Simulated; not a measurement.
# ReN2F6, r2SCAN +U: a self-consistent calculation at fixed positions

Program: an electronic-structure code (development build), plane waves with its own PAW datasets. The cell is strained, with displaced atoms. It was generated, and needn't be a real material.

## Input

Lengths are in Å, energies in eV and positions fractional. Keys for the starting density, mixing and convergence are left out.

```yaml
crystal:
  lattice:
    - [2.969693, 5.267911, -0.118161]
    - [-2.886541, 5.219904, -0.081314]
    - [-0.028669, -0.089606, 4.948029]
  atoms:
    - { symbol: Re, position: [0.991056, 0.027425, 0.006598] }
    - { symbol: "N", position: [0.639624, 0.662853, 0.711306] }
    - { symbol: "N", position: [0.324847, 0.352383, 0.289124] }
    - { symbol: F, position: [0.314053, 0.838605, 0.268355] }
    - { symbol: F, position: [0.854095, 0.314082, 0.216565] }
    - { symbol: F, position: [0.824949, 0.822903, 0.263485] }
    - { symbol: F, position: [0.181207, 0.164255, 0.73565] }
    - { symbol: F, position: [0.166441, 0.68992, 0.740715] }
    - { symbol: F, position: [0.696138, 0.142457, 0.778324] }
kpoints:
  mp_grid: { grid: [4, 4, 4], shift: [0.0, 0.0, 0.5] }
magnetization:
  spin_polarized: false
scf:
  occupations: { method: fermi_dirac }
  lower_state_search: "off"
hamiltonian:
  pseudopotentials: { kind: paw }
  xc: r2scan
  hubbard:
    projectors: all-electron-ortho-atomic
    sites: [{ species: Re, l: d, u_eff: 1.0 }]
basis:
  ecutwfc: 500
```

## Result

- Free energy: -16485.1910 eV per cell, -1831.6879 eV per atom (its zero depends on the PAW datasets)
- Energy extrapolated to zero smearing: -16484.7959 eV per cell
- Valence electrons: 67
- k-points at the start of the run: 32
- Spin: not polarised

Electrons near each atom are the smooth valence density's integral over a sphere (radii in Å: Re 1.40, N 1.02, F 0.96). The spheres may overlap, only waves up to 11 Å⁻¹ are summed, and the values aren't ionic charges.

| Atom | Electrons |
|---|---|
| Re 1 | 13.56 |
| N 2 | 3.92 |
| N 3 | 3.92 |
| F 4 | 6.59 |
| F 5 | 6.73 |
| F 6 | 6.52 |
| F 7 | 6.54 |
| F 8 | 6.58 |
| F 9 | 6.67 |

Eigenvalues of the Hubbard occupation matrices (for one spin):

- Re 1 5d: 0.32 0.36 0.36 0.44 0.71

Long-wave Fourier components of the smooth valence density, as its integral over the cell times exp(-iG·r), in electrons:

| h k l | d, Å | Re | Im |
|---|---|---|---|
| 1 1 0 | 5.241 | 14.9 | -1.98 |
| 1 0 0 | 5.146 | 14.9 | -0.41 |
| 0 1 0 | 5.078 | 15.2 | -0.80 |
| 0 0 1 | 4.945 | 9.37 | -0.34 |
| 1 1 -1 | 3.665 | 14.5 | -1.68 |
| 1 0 -1 | 3.618 | 6.40 | 4.88 |
| 0 1 -1 | 3.557 | 5.93 | -5.27 |
| 1 1 1 | 3.532 | 7.32 | -0.12 |
| 0 1 1 | 3.529 | 12.7 | -3.53 |
| 1 0 1 | 3.516 | 13.7 | 2.16 |
| 2 1 0 | 3.021 | 3.18 | -0.91 |
| 1 2 0 | 2.980 | 2.91 | -0.95 |
| 1 -1 0 | 2.928 | 3.30 | 3.57 |
| 2 1 -1 | 2.623 | 11.6 | -0.22 |

This state isn't known to be the ground state.
